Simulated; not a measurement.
# Ca3Al7Ag2, PBE: a self-consistent calculation at fixed positions

Program: an electronic-structure code (development build), plane waves with its own PAW datasets. The cell is disordered. It was generated, and needn't be a real material.

## Input

Lengths are in Å, energies in eV and positions fractional. Keys for the starting density, mixing and convergence are left out.

```yaml
crystal:
  lattice:
    - [6.799556, 0.877893, -0.95535]
    - [-0.285014, 5.317337, -0.207863]
    - [1.462433, 0.022886, 6.806929]
  atoms:
    - { symbol: Ca, position: [0.457589, 0.390773, 0.102612] }
    - { symbol: Ca, position: [0.676925, 0.814297, 0.559478] }
    - { symbol: Al, position: [0.073818, 0.241553, 0.130605] }
    - { symbol: Al, position: [0.622862, 0.884774, 0.975688] }
    - { symbol: Al, position: [0.07795, 0.297123, 0.491083] }
    - { symbol: Al, position: [0.262593, 0.842708, 0.984765] }
    - { symbol: Al, position: [0.761257, 0.238989, 0.339913] }
    - { symbol: Al, position: [0.965507, 0.908601, 0.817397] }
    - { symbol: Al, position: [0.254546, 0.63372, 0.653701] }
    - { symbol: Ca, position: [0.842485, 0.418028, 0.837409] }
    - { symbol: Ag, position: [0.345245, 0.952516, 0.337849] }
    - { symbol: Ag, position: [0.926446, 0.751011, 0.182292] }
kpoints:
  mp_grid: { grid: [3, 4, 3], shift: [0.0, 0.5, 0.0] }
magnetization:
  spin_polarized: false
scf:
  occupations: { method: fermi_dirac }
  lower_state_search: "off"
hamiltonian:
  pseudopotentials: { kind: paw }
  xc: pbe
basis:
  ecutwfc: 420
```

## Result

- Free energy: -24391.0828 eV per cell, -2032.5902 eV per atom (its zero depends on the PAW datasets)
- Energy extrapolated to zero smearing: -24390.9990 eV per cell
- Valence electrons: 89
- k-points at the start of the run: 18
- Spin: not polarised

Electrons near each atom are the smooth valence density's integral over a sphere (radii in Å: Ca 1.40, Al 1.40, Ag 1.40). The spheres may overlap, only waves up to 11 Å⁻¹ are summed, and the values aren't ionic charges.

| Atom | Electrons |
|---|---|
| Ca 1 | 8.61 |
| Ca 2 | 8.58 |
| Al 3 | 2.29 |
| Al 4 | 2.21 |
| Al 5 | 2.16 |
| Al 6 | 2.37 |
| Al 7 | 2.11 |
| Al 8 | 2.34 |
| Al 9 | 2.05 |
| Ca 10 | 8.72 |
| Ag 11 | 18.13 |
| Ag 12 | 18.14 |

Long-wave Fourier components of the smooth valence density, as its integral over the cell times exp(-iG·r), in electrons:

| h k l | d, Å | Re | Im |
|---|---|---|---|
| 0 0 1 | 6.935 | 3.64 | -24.6 |
| 1 0 0 | 6.880 | 2.84 | 3.85 |
| 0 1 0 | 5.305 | 8.34 | 19.3 |
| 1 0 1 | 5.081 | -3.18 | 6.83 |
| 1 0 -1 | 4.709 | 21.0 | 3.87 |
| 1 1 0 | 4.381 | -13.3 | -3.84 |
| 0 1 -1 | 4.324 | -26.5 | 8.40 |
| 0 1 1 | 4.111 | -2.99 | -17.6 |
| 1 -1 0 | 4.042 | -1.61 | -19.9 |
| 1 1 1 | 3.712 | 15.1 | 18.1 |
| 1 1 -1 | 3.695 | 0.90 | 8.13 |
| 1 -1 1 | 3.628 | -12.7 | -12.0 |
| 0 0 2 | 3.467 | -10.7 | -2.35 |
| 2 0 0 | 3.440 | 1.65 | 26.3 |

This state isn't known to be the ground state.
